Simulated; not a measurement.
# Te8In4Ba2, PBE: a self-consistent calculation at fixed positions

Program: an electronic-structure code (development build), plane waves with its own PAW datasets. The cell is a crystal's, with a point defect. It was generated, and needn't be a real material.

## Input

Lengths are in Å, energies in eV and positions fractional. Keys for the starting density, mixing and convergence are left out.

```yaml
crystal:
  lattice:
    - [3.286462, 5.564478, 0.086312]
    - [3.29342, -5.568513, -0.067655]
    - [-0.032204, -0.15414, -11.356317]
  atoms:
    - { symbol: Te, position: [0.647457, 0.807776, 0.021177] }
    - { symbol: In, position: [0.36502, 0.178492, 0.989786] }
    - { symbol: Te, position: [0.824565, 0.641193, 0.505963] }
    - { symbol: Te, position: [0.223031, 0.393791, 0.508762] }
    - { symbol: Ba, position: [0.47474, 0.485976, 0.757177] }
    - { symbol: Ba, position: [0.495097, 0.512951, 0.24708] }
    - { symbol: Te, position: [0.478654, 0.999503, 0.680256] }
    - { symbol: Te, position: [0.972645, 0.485623, 0.78682] }
    - { symbol: Te, position: [0.513523, 0.992491, 0.300639] }
    - { symbol: Te, position: [0.015822, 0.521303, 0.166267] }
    - { symbol: In, position: [0.157098, 0.73559, 0.9906] }
    - { symbol: In, position: [0.787898, 0.275996, 0.001676] }
    - { symbol: In, position: [0.787355, 0.267922, 0.493514] }
    - { symbol: Te, position: [0.207389, 0.766346, 0.510959] }
kpoints:
  mp_grid: { grid: [3, 3, 2], shift: [0.0, 0.5, 0.0] }
magnetization:
  spin_polarized: false
scf:
  occupations: { method: fermi_dirac }
  lower_state_search: "off"
hamiltonian:
  pseudopotentials: { kind: paw }
  xc: pbe
basis:
  ecutwfc: 420
```

## Result

- Free energy: -90122.6629 eV per cell, -6437.3331 eV per atom (its zero depends on the PAW datasets)
- Energy extrapolated to zero smearing: -90122.5516 eV per cell
- Valence electrons: 200
- k-points at the start of the run: 10
- Spin: not polarised

Electrons near each atom are the smooth valence density's integral over a sphere (radii in Å: Te 1.40, In 1.40, Ba 1.40). The spheres may overlap, only waves up to 11 Å⁻¹ are summed, and the values aren't ionic charges.

| Atom | Electrons |
|---|---|
| Te 1 | 14.22 |
| In 2 | 11.70 |
| Te 3 | 14.81 |
| Te 4 | 14.47 |
| Ba 5 | 7.48 |
| Ba 6 | 7.48 |
| Te 7 | 14.27 |
| Te 8 | 14.27 |
| Te 9 | 14.19 |
| Te 10 | 14.54 |
| In 11 | 11.92 |
| In 12 | 11.91 |
| In 13 | 11.94 |
| Te 14 | 14.81 |

Long-wave Fourier components of the smooth valence density, as its integral over the cell times exp(-iG·r), in electrons:

| h k l | d, Å | Re | Im |
|---|---|---|---|
| 0 0 1 | 11.353 | -5.26 | 2.26 |
| 0 0 2 | 5.676 | 43.9 | -12.2 |
| 0 1 0 | 5.667 | -26.0 | 8.80 |
| 1 0 0 | 5.661 | -6.61 | -0.47 |
| 1 -1 0 | 5.565 | -59.6 | -7.10 |
| 1 0 -1 | 5.104 | -5.99 | 4.18 |
| 0 1 1 | 5.089 | 9.82 | -4.50 |
| 0 1 -1 | 5.053 | 0.69 | 1.93 |
| 1 -1 -1 | 5.052 | -4.01 | 2.39 |
| 1 0 1 | 5.028 | 2.47 | 11.1 |
| 1 -1 1 | 4.944 | 9.22 | -1.01 |
| 1 0 -2 | 4.047 | 19.8 | 2.83 |
| 1 -1 -2 | 4.029 | 3.13 | -11.4 |
| 0 1 2 | 4.029 | 5.62 | 9.19 |

This state isn't known to be the ground state.
